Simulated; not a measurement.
# Ca15In8, a composed functional: a self-consistent calculation at fixed positions

Program: an electronic-structure code (development build), plane waves with its own PAW datasets. The cell is a crystal's, with a point defect. It was generated, and needn't be a real material.

## Input

Lengths are in Å, energies in eV and positions fractional. Keys for the starting density, mixing and convergence are left out.

```yaml
crystal:
  lattice:
    - [7.540599, 5.419015, -0.176666]
    - [-7.462868, 5.313733, 0.113342]
    - [-0.199118, -0.058887, 10.217183]
  atoms:
    - { symbol: Ca, position: [0.12041, 0.107649, 0.701985] }
    - { symbol: Ca, position: [0.627479, 0.128341, 0.197214] }
    - { symbol: Ca, position: [0.108184, 0.666927, 0.193481] }
    - { symbol: Ca, position: [0.891867, 0.345193, 0.81457] }
    - { symbol: Ca, position: [0.367283, 0.866976, 0.781892] }
    - { symbol: Ca, position: [0.372682, 0.392562, 0.302757] }
    - { symbol: Ca, position: [0.844784, 0.873829, 0.304444] }
    - { symbol: In, position: [0.240763, 0.022894, 0.380333] }
    - { symbol: In, position: [0.719338, 0.525383, 0.389226] }
    - { symbol: In, position: [0.58132, 0.272635, 0.923598] }
    - { symbol: In, position: [0.024887, 0.719304, 0.895675] }
    - { symbol: In, position: [0.956523, 0.251964, 0.107854] }
    - { symbol: In, position: [0.510525, 0.774276, 0.125338] }
    - { symbol: In, position: [0.232231, 0.488411, 0.607396] }
    - { symbol: In, position: [0.778764, 0.988199, 0.631428] }
    - { symbol: Ca, position: [0.206586, 0.055204, 0.064316] }
    - { symbol: Ca, position: [0.695592, 0.554947, 0.063454] }
    - { symbol: Ca, position: [0.551011, 0.219517, 0.552028] }
    - { symbol: Ca, position: [0.037812, 0.699208, 0.573719] }
    - { symbol: Ca, position: [0.929034, 0.284552, 0.440159] }
    - { symbol: Ca, position: [0.476118, 0.795229, 0.443645] }
    - { symbol: Ca, position: [0.303412, 0.41123, 0.958582] }
    - { symbol: Ca, position: [0.79681, 0.939186, 0.958714] }
kpoints:
  mp_grid: { grid: [2, 2, 2], shift: [0.5, 0.0, 0.0] }
magnetization:
  spin_polarized: false
scf:
  occupations: { method: gaussian, width: 0.1117 }
  lower_state_search: "off"
hamiltonian:
  pseudopotentials: { kind: paw }
  xc: { exchange: { b88: 0.32, pbe: 0.68 }, correlation: pbesol }
basis:
  ecutwfc: 420
```

## Result

- Free energy: -72238.3985 eV per cell, -3140.7999 eV per atom (its zero depends on the PAW datasets)
- Energy extrapolated to zero smearing: -72238.3297 eV per cell
- Valence electrons: 254
- k-points at the start of the run: 4
- Spin: not polarised

Electrons near each atom are the smooth valence density's integral over a sphere (radii in Å: Ca 1.40, In 1.40). The spheres may overlap, only waves up to 11 Å⁻¹ are summed, and the values aren't ionic charges.

| Atom | Electrons |
|---|---|
| Ca 1 | 8.38 |
| Ca 2 | 8.43 |
| Ca 3 | 8.33 |
| Ca 4 | 8.40 |
| Ca 5 | 8.31 |
| Ca 6 | 8.37 |
| Ca 7 | 8.39 |
| In 8 | 11.44 |
| In 9 | 11.49 |
| In 10 | 11.52 |
| In 11 | 11.47 |
| In 12 | 11.48 |
| In 13 | 11.50 |
| In 14 | 11.43 |
| In 15 | 11.45 |
| Ca 16 | 8.40 |
| Ca 17 | 8.46 |
| Ca 18 | 8.37 |
| Ca 19 | 8.39 |
| Ca 20 | 8.39 |
| Ca 21 | 8.36 |
| Ca 22 | 8.38 |
| Ca 23 | 8.41 |

Long-wave Fourier components of the smooth valence density, as its integral over the cell times exp(-iG·r), in electrons:

| h k l | d, Å | Re | Im |
|---|---|---|---|
| 0 0 1 | 10.211 | 6.05 | -13.4 |
| 1 0 0 | 8.785 | 8.46 | 5.64 |
| 0 1 0 | 8.670 | 6.96 | -6.26 |
| 1 -1 0 | 7.497 | -6.72 | 1.04 |
| 1 0 -1 | 6.767 | -8.61 | -8.22 |
| 0 1 1 | 6.652 | 3.84 | 0.87 |
| 0 1 -1 | 6.566 | -7.12 | -5.81 |
| 1 0 1 | 6.557 | 8.41 | 21.8 |
| 1 -1 -1 | 6.158 | 5.32 | 9.80 |
| 1 -1 1 | 5.934 | -0.79 | -15.6 |
| 1 1 0 | 5.366 | 6.58 | 5.89 |
| 0 0 2 | 5.106 | 18.7 | -1.97 |
| 1 1 -1 | 4.772 | 26.1 | -4.09 |
| 1 1 1 | 4.728 | -18.1 | 3.18 |

This state isn't known to be the ground state.
